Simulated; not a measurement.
# ThCl6Cs2, a composed functional: a self-consistent calculation at fixed positions

Program: an electronic-structure code (development build), plane waves with its own PAW datasets. The cell is strained, with displaced atoms. It was generated, and needn't be a real material.

## Input

Lengths are in Å, energies in eV and positions fractional. Keys for the starting density, mixing and convergence are left out.

```yaml
crystal:
  lattice:
    - [7.804825, -0.013477, 0.057034]
    - [-3.914084, 6.737297, -0.021841]
    - [0.045229, 0.006113, 6.216046]
  atoms:
    - { symbol: Th, position: [0.001893, 0.009876, 0.012198] }
    - { symbol: Cl, position: [0.191801, 0.821342, 0.234867] }
    - { symbol: Cl, position: [0.197098, 0.37127, 0.266872] }
    - { symbol: Cl, position: [0.63926, 0.832849, 0.253492] }
    - { symbol: Cl, position: [0.831409, 0.176645, 0.748099] }
    - { symbol: Cl, position: [0.371765, 0.176448, 0.732747] }
    - { symbol: Cl, position: [0.852171, 0.637109, 0.738456] }
    - { symbol: Cs, position: [0.343141, 0.661617, 0.737853] }
    - { symbol: Cs, position: [0.65749, 0.346729, 0.272323] }
kpoints:
  mp_grid: { grid: [3, 3, 3], shift: [0.0, 0.0, 0.0] }
magnetization:
  spin_polarized: false
scf:
  occupations: { method: fermi_dirac }
  lower_state_search: "off"
hamiltonian:
  pseudopotentials: { kind: paw }
  xc: { exchange: b88, correlation: lyp }
basis:
  ecutwfc: 420
```

## Result

- Free energy: -31170.8977 eV per cell, -3463.4331 eV per atom (its zero depends on the PAW datasets)
- Energy extrapolated to zero smearing: -31170.8977 eV per cell
- Valence electrons: 72
- k-points at the start of the run: 14
- Spin: not polarised

Electrons near each atom are the smooth valence density's integral over a sphere (radii in Å: Th 1.40, Cl 1.28, Cs 1.40). The spheres may overlap, only waves up to 11 Å⁻¹ are summed, and the values aren't ionic charges.

| Atom | Electrons |
|---|---|
| Th 1 | 8.28 |
| Cl 2 | 6.17 |
| Cl 3 | 6.18 |
| Cl 4 | 6.18 |
| Cl 5 | 6.18 |
| Cl 6 | 6.17 |
| Cl 7 | 6.16 |
| Cs 8 | 6.67 |
| Cs 9 | 6.67 |

Long-wave Fourier components of the smooth valence density, as its integral over the cell times exp(-iG·r), in electrons:

| h k l | d, Å | Re | Im |
|---|---|---|---|
| 1 -1 0 | 6.762 | 4.17 | 0.26 |
| 1 0 0 | 6.741 | 4.07 | -1.12 |
| 0 1 0 | 6.731 | 4.31 | -0.26 |
| 0 0 1 | 6.215 | 5.74 | -0.52 |
| 1 -1 1 | 4.603 | 8.07 | -0.87 |
| 1 0 1 | 4.601 | 5.55 | 1.00 |
| 0 1 1 | 4.571 | 9.88 | 0.55 |
| 0 1 -1 | 4.562 | 5.76 | 1.22 |
| 1 -1 -1 | 4.550 | 4.30 | 1.99 |
| 1 0 -1 | 4.539 | 9.50 | -1.65 |
| 2 -1 0 | 3.902 | 5.59 | -0.41 |
| 1 -2 0 | 3.896 | 5.86 | 3.04 |
| 1 1 0 | 3.884 | 5.81 | 0.96 |
| 2 -2 0 | 3.381 | -14.7 | 2.23 |

This state isn't known to be the ground state.
